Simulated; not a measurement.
# Pb4O14N4F4, a composed functional: a self-consistent calculation at fixed positions

Program: an electronic-structure code (development build), plane waves with its own PAW datasets. The cell is a slab in vacuum. It was generated, and needn't be a real material.

## Input

Lengths are in Å, energies in eV and positions fractional. Keys for the starting density, mixing and convergence are left out.

```yaml
crystal:
  lattice:
    - [8.227516, 0.0, 0.0]
    - [1.604486, -4.739615, 0.0]
    - [0.0, 0.0, 21.906691]
  atoms:
    - { symbol: Pb, position: [0.750842, 0.117387, 0.029965] }
    - { symbol: Pb, position: [0.75042, 0.107846, 0.274491] }
    - { symbol: Pb, position: [0.237732, 0.888583, 0.027537] }
    - { symbol: Pb, position: [0.240525, 0.885521, 0.270022] }
    - { symbol: O, position: [0.765169, 0.286276, 0.153497] }
    - { symbol: O, position: [0.769158, 0.284623, 0.386324] }
    - { symbol: O, position: [0.223672, 0.044094, 0.147689] }
    - { symbol: O, position: [0.229516, 0.044313, 0.392481] }
    - { symbol: O, position: [0.615915, 0.686482, 0.097567] }
    - { symbol: O, position: [0.623393, 0.649755, 0.340972] }
    - { symbol: O, position: [0.383825, 0.286876, 0.202252] }
    - { symbol: O, position: [0.373495, 0.280102, 0.444395] }
    - { symbol: O, position: [0.622585, 0.672904, 0.203343] }
    - { symbol: O, position: [0.615325, 0.663539, 0.439338] }
    - { symbol: O, position: [0.379042, 0.304971, 0.099901] }
    - { symbol: O, position: [0.374226, 0.291243, 0.340612] }
    - { symbol: "N", position: [0.671105, 0.555094, 0.148041] }
    - { symbol: "N", position: [0.663326, 0.549422, 0.392872] }
    - { symbol: "N", position: [0.330397, 0.210075, 0.149332] }
    - { symbol: "N", position: [0.330188, 0.216624, 0.394777] }
    - { symbol: F, position: [0.00173, 0.750601, 0.207856] }
    - { symbol: F, position: [0.989811, 0.756058, 0.44616] }
    - { symbol: F, position: [0.981322, 0.761222, 0.087404] }
    - { symbol: F, position: [0.998008, 0.756102, 0.328674] }
    - { symbol: O, position: [0.987282, 0.285273, 0.030125] }
    - { symbol: O, position: [0.992114, 0.274358, 0.265621] }
kpoints:
  mp_grid: { grid: [3, 4, 1], shift: [0.5, 0.5, 0.0] }
magnetization:
  spin_polarized: false
scf:
  occupations: { method: cold, width: 0.2897 }
  lower_state_search: "off"
hamiltonian:
  pseudopotentials: { kind: paw }
  xc:
    exchange: { pbe: { weight: 1.0, kappa: 0.627, mu: 0.268 } }
    correlation: { pbe: { weight: 1.0, beta: 0.0329 } }
basis:
  ecutwfc: 420
```

## Result

- Free energy: -60802.4516 eV per cell, -2338.5558 eV per atom (its zero depends on the PAW datasets)
- Energy extrapolated to zero smearing: -60802.4763 eV per cell
- Valence electrons: 188
- k-points at the start of the run: 6
- Spin: not polarised

Electrons near each atom are the smooth valence density's integral over a sphere (radii in Å: Pb 1.40, O 0.95, N 1.02, F 0.96). The spheres may overlap, only waves up to 11 Å⁻¹ are summed, and the values aren't ionic charges.

| Atom | Electrons |
|---|---|
| Pb 1 | 11.72 |
| Pb 2 | 11.69 |
| Pb 3 | 11.70 |
| Pb 4 | 11.70 |
| O 5 | 5.75 |
| O 6 | 5.70 |
| O 7 | 5.65 |
| O 8 | 5.61 |
| O 9 | 5.84 |
| O 10 | 5.94 |
| O 11 | 5.74 |
| O 12 | 5.91 |
| O 13 | 5.72 |
| O 14 | 6.05 |
| O 15 | 5.84 |
| O 16 | 5.75 |
| N 17 | 6.04 |
| N 18 | 6.81 |
| N 19 | 5.89 |
| N 20 | 6.24 |
| F 21 | 6.51 |
| F 22 | 6.36 |
| F 23 | 6.55 |
| F 24 | 6.51 |
| O 25 | 5.40 |
| O 26 | 5.30 |

Long-wave Fourier components of the smooth valence density, as its integral over the cell times exp(-iG·r), in electrons:

| h k l | d, Å | Re | Im |
|---|---|---|---|
| 0 0 1 | 21.907 | 17.7 | -122 |
| 0 0 2 | 10.953 | -6.38 | -1.67 |
| 1 0 0 | 7.793 | 1.68 | 1.73 |
| 1 0 1 | 7.342 | 8.91 | 1.39 |
| 1 0 -1 | 7.342 | 6.15 | 0.13 |
| 0 0 3 | 7.302 | 18.6 | -35.2 |
| 1 0 2 | 6.350 | 0.39 | -1.49 |
| 1 0 -2 | 6.350 | 0.32 | 0.79 |
| 0 0 4 | 5.477 | -0.90 | -6.84 |
| 1 0 3 | 5.329 | 11.7 | 11.4 |
| 1 0 -3 | 5.329 | 10.2 | -7.72 |
| 1 1 0 | 4.788 | 13.7 | -5.84 |
| 0 1 0 | 4.740 | 16.7 | -5.42 |
| 1 1 1 | 4.678 | 8.37 | -11.4 |

This state isn't known to be the ground state.
